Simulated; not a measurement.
# I6Na2, r2SCAN: a self-consistent calculation at fixed positions

Program: an electronic-structure code (development build), plane waves with its own PAW datasets. The cell is a known structure type with other elements put in, at an estimated volume. It was generated, and needn't be a real material.

## Input

Lengths are in Å, energies in eV and positions fractional. Keys for the starting density, mixing and convergence are left out.

```yaml
crystal:
  lattice:
    - [7.165267, 0.0, 0.0]
    - [-3.582633, 6.205306, 0.0]
    - [0.0, 0.0, 6.531774]
  atoms:
    - { symbol: I, position: [0.31705, 0.0, 0.25] }
    - { symbol: I, position: [0.31705, 0.31705, 0.75] }
    - { symbol: I, position: [0.0, 0.31705, 0.25] }
    - { symbol: I, position: [0.68295, 0.0, 0.75] }
    - { symbol: I, position: [0.68295, 0.68295, 0.25] }
    - { symbol: I, position: [0.0, 0.68295, 0.75] }
    - { symbol: Na, position: [0.0, 0.0, 0.0] }
    - { symbol: Na, position: [0.0, 0.0, 0.5] }
kpoints:
  mp_grid: { grid: [3, 3, 3], shift: [0.0, 0.0, 0.5] }
magnetization:
  spin_polarized: false
scf:
  occupations: { method: fermi_dirac, width: 0.0106 }
  lower_state_search: "off"
hamiltonian:
  pseudopotentials: { kind: paw }
  xc: r2scan
basis:
  ecutwfc: 500
```

## Result

- Free energy: -48146.3064 eV per cell, -6018.2883 eV per atom (its zero depends on the PAW datasets)
- Energy extrapolated to zero smearing: -48146.3008 eV per cell
- Valence electrons: 120
- k-points at the start of the run: 6
- Spin: not polarised

Electrons near each atom are the smooth valence density's integral over a sphere (radii in Å: I 1.40, Na 1.40). The spheres may overlap, only waves up to 11 Å⁻¹ are summed, and the values aren't ionic charges.

| Atom | Electrons |
|---|---|
| I 1 | 15.00 |
| I 2 | 15.00 |
| I 3 | 15.00 |
| I 4 | 15.00 |
| I 5 | 15.00 |
| I 6 | 15.00 |
| Na 7 | 8.61 |
| Na 8 | 8.61 |

Long-wave Fourier components of the smooth valence density, as its integral over the cell times exp(-iG·r), in electrons:

| h k l | d, Å | Re | Im |
|---|---|---|---|
| 0 1 0 | 6.205 | 21.6 | 0.00 |
| 1 -1 0 | 6.205 | 21.6 | 0.00 |
| 1 0 0 | 6.205 | 21.6 | 0.00 |
| 1 1 0 | 3.583 | -20.0 | 0.00 |
| 1 -2 0 | 3.583 | -20.0 | 0.00 |
| 2 -1 0 | 3.583 | -20.0 | 0.00 |
| 0 0 2 | 3.266 | -51.1 | 0.00 |
| 1 -2 1 | 3.141 | -53.8 | 0.00 |
| 1 -2 -1 | 3.141 | 53.8 | 0.00 |
| 1 1 1 | 3.141 | -53.8 | 0.00 |
| 1 1 -1 | 3.141 | 53.8 | 0.00 |
| 2 -1 1 | 3.141 | 53.8 | 0.00 |
| 2 -1 -1 | 3.141 | -53.8 | 0.00 |
| 0 2 0 | 3.103 | 6.60 | 0.00 |

This state isn't known to be the ground state.
